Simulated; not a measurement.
# In2Sm4O8, PBE: a self-consistent calculation at fixed positions

Program: an electronic-structure code (development build), plane waves with its own PAW datasets. The cell is a known structure type with other elements put in, then strained and with its atoms displaced. It was generated, and needn't be a real material.

## Input

Lengths are in Å, energies in eV and positions fractional. Keys for the starting density, mixing and convergence are left out.

```yaml
crystal:
  lattice:
    - [0.023028, 4.61216, 4.587074]
    - [4.622942, 0.021835, 4.588266]
    - [4.657681, 4.648092, -0.012904]
  atoms:
    - { symbol: In, position: [0.127567, 0.132517, 0.125883] }
    - { symbol: In, position: [0.875035, 0.875285, 0.87654] }
    - { symbol: Sm, position: [0.494873, 0.502591, 0.500905] }
    - { symbol: Sm, position: [0.002431, 0.501599, 0.500695] }
    - { symbol: Sm, position: [0.496874, 0.503385, 0.000672] }
    - { symbol: Sm, position: [0.492106, 0.006038, 0.50568] }
    - { symbol: O, position: [0.266764, 0.270362, 0.25652] }
    - { symbol: O, position: [0.298231, 0.739317, 0.730049] }
    - { symbol: O, position: [0.266525, 0.266891, 0.702345] }
    - { symbol: O, position: [0.733524, 0.296199, 0.734382] }
    - { symbol: O, position: [0.711318, 0.263246, 0.260872] }
    - { symbol: O, position: [0.731854, 0.737242, 0.734432] }
    - { symbol: O, position: [0.265565, 0.70524, 0.267404] }
    - { symbol: O, position: [0.731013, 0.728147, 0.293159] }
kpoints:
  mp_grid: { grid: [4, 4, 4], shift: [0.0, 0.5, 0.5] }
magnetization:
  spin_polarized: false
scf:
  occupations: { method: fermi_dirac }
  lower_state_search: "off"
hamiltonian:
  pseudopotentials: { kind: paw }
  xc: pbe
basis:
  ecutwfc: 420
```

## Result

- Free energy: -48707.5990 eV per cell, -3479.1142 eV per atom (its zero depends on the PAW datasets)
- Energy extrapolated to zero smearing: -48706.4288 eV per cell
- Valence electrons: 138
- k-points at the start of the run: 32
- Spin: not polarised

Electrons near each atom are the smooth valence density's integral over a sphere (radii in Å: In 1.40, Sm 1.40, O 0.95). The spheres may overlap, only waves up to 11 Å⁻¹ are summed, and the values aren't ionic charges.

| Atom | Electrons |
|---|---|
| In 1 | 11.47 |
| In 2 | 11.46 |
| Sm 3 | 14.37 |
| Sm 4 | 14.31 |
| Sm 5 | 14.33 |
| Sm 6 | 14.33 |
| O 7 | 5.77 |
| O 8 | 5.78 |
| O 9 | 5.79 |
| O 10 | 5.75 |
| O 11 | 5.75 |
| O 12 | 5.76 |
| O 13 | 5.77 |
| O 14 | 5.74 |

Long-wave Fourier components of the smooth valence density, as its integral over the cell times exp(-iG·r), in electrons:

| h k l | d, Å | Re | Im |
|---|---|---|---|
| 0 0 1 | 5.360 | -16.7 | 0.31 |
| 1 1 1 | 5.340 | 15.9 | -0.24 |
| 0 1 0 | 5.306 | -17.4 | -0.21 |
| 1 0 0 | 5.305 | -17.2 | -1.51 |
| 0 1 1 | 4.628 | -0.37 | 0.72 |
| 1 0 1 | 4.619 | -0.04 | 0.45 |
| 1 1 0 | 4.594 | -0.47 | -0.09 |
| 1 1 2 | 3.290 | -17.4 | 2.36 |
| 1 0 -1 | 3.265 | 17.6 | 1.46 |
| 0 1 -1 | 3.262 | 17.7 | -1.11 |
| 1 2 1 | 3.256 | -17.4 | 0.45 |
| 2 1 1 | 3.252 | -17.5 | -0.24 |
| 1 -1 0 | 3.249 | 17.4 | 0.65 |
| 0 1 2 | 2.801 | -25.2 | 0.11 |

This state isn't known to be the ground state.
